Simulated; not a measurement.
# BC2NAu3Lu3, PBE: a self-consistent calculation at fixed positions

Program: an electronic-structure code (development build), plane waves with its own PAW datasets. The cell is a stack of two films. It was generated, and needn't be a real material.

## Input

Lengths are in Å, energies in eV and positions fractional. Keys for the starting density, mixing and convergence are left out.

```yaml
crystal:
  lattice:
    - [3.004761, 0.002939, -0.000228]
    - [-0.003456, -3.540091, 0.004734]
    - [-0.001149, -0.020251, 15.119345]
  atoms:
    - { symbol: B, position: [0.188649, 0.839454, 0.103655] }
    - { symbol: C, position: [0.693211, 0.576398, 0.105253] }
    - { symbol: C, position: [0.688791, 0.353557, 0.036023] }
    - { symbol: "N", position: [0.195499, 0.093033, 0.034095] }
    - { symbol: Au, position: [0.54512, 0.333248, 0.235469] }
    - { symbol: Au, position: [0.54272, 0.323261, 0.500346] }
    - { symbol: Au, position: [0.54464, 0.325484, 0.76401] }
    - { symbol: Lu, position: [0.041282, 0.82308, 0.368916] }
    - { symbol: Lu, position: [0.039166, 0.829533, 0.632315] }
    - { symbol: Lu, position: [0.032594, 0.819192, 0.894458] }
kpoints:
  mp_grid: { grid: [6, 5, 2], shift: [0.5, 0.5, 0.0] }
magnetization:
  spin_polarized: false
scf:
  occupations: { method: fermi_dirac }
  lower_state_search: "off"
hamiltonian:
  pseudopotentials: { kind: paw }
  xc: pbe
basis:
  ecutwfc: 420
```

## Result

- Free energy: -84686.3406 eV per cell, -8468.6341 eV per atom (its zero depends on the PAW datasets)
- Energy extrapolated to zero smearing: -84686.2352 eV per cell
- Valence electrons: 148
- k-points at the start of the run: 30
- Spin: not polarised

Electrons near each atom are the smooth valence density's integral over a sphere (radii in Å: B 1.15, C 1.06, N 1.02, Au 1.40, Lu 1.40). The spheres may overlap, only waves up to 11 Å⁻¹ are summed, and the values aren't ionic charges.

| Atom | Electrons |
|---|---|
| B 1 | 3.60 |
| C 2 | 4.43 |
| C 3 | 4.16 |
| N 4 | 5.12 |
| Au 5 | 17.88 |
| Au 6 | 17.92 |
| Au 7 | 17.92 |
| Lu 8 | 22.91 |
| Lu 9 | 22.93 |
| Lu 10 | 22.92 |

Long-wave Fourier components of the smooth valence density, as its integral over the cell times exp(-iG·r), in electrons:

| h k l | d, Å | Re | Im |
|---|---|---|---|
| 0 0 1 | 15.119 | -15.1 | 9.18 |
| 0 0 2 | 7.560 | -6.12 | 12.7 |
| 0 0 3 | 5.040 | 4.65 | 9.47 |
| 0 0 4 | 3.780 | -15.0 | 2.26 |
| 0 1 0 | 3.540 | 6.42 | 13.4 |
| 0 1 1 | 3.449 | -9.60 | 5.37 |
| 0 1 -1 | 3.445 | 8.64 | -7.67 |
| 0 1 2 | 3.209 | -7.78 | 16.4 |
| 0 1 -2 | 3.203 | 22.9 | 1.08 |
| 0 0 5 | 3.024 | -0.95 | -7.70 |
| 1 0 0 | 3.005 | 15.9 | -2.39 |
| 1 0 -1 | 2.947 | -2.36 | -10.1 |
| 1 0 1 | 2.947 | 2.48 | 10.7 |
| 0 1 3 | 2.901 | 5.21 | 35.8 |

This state isn't known to be the ground state.
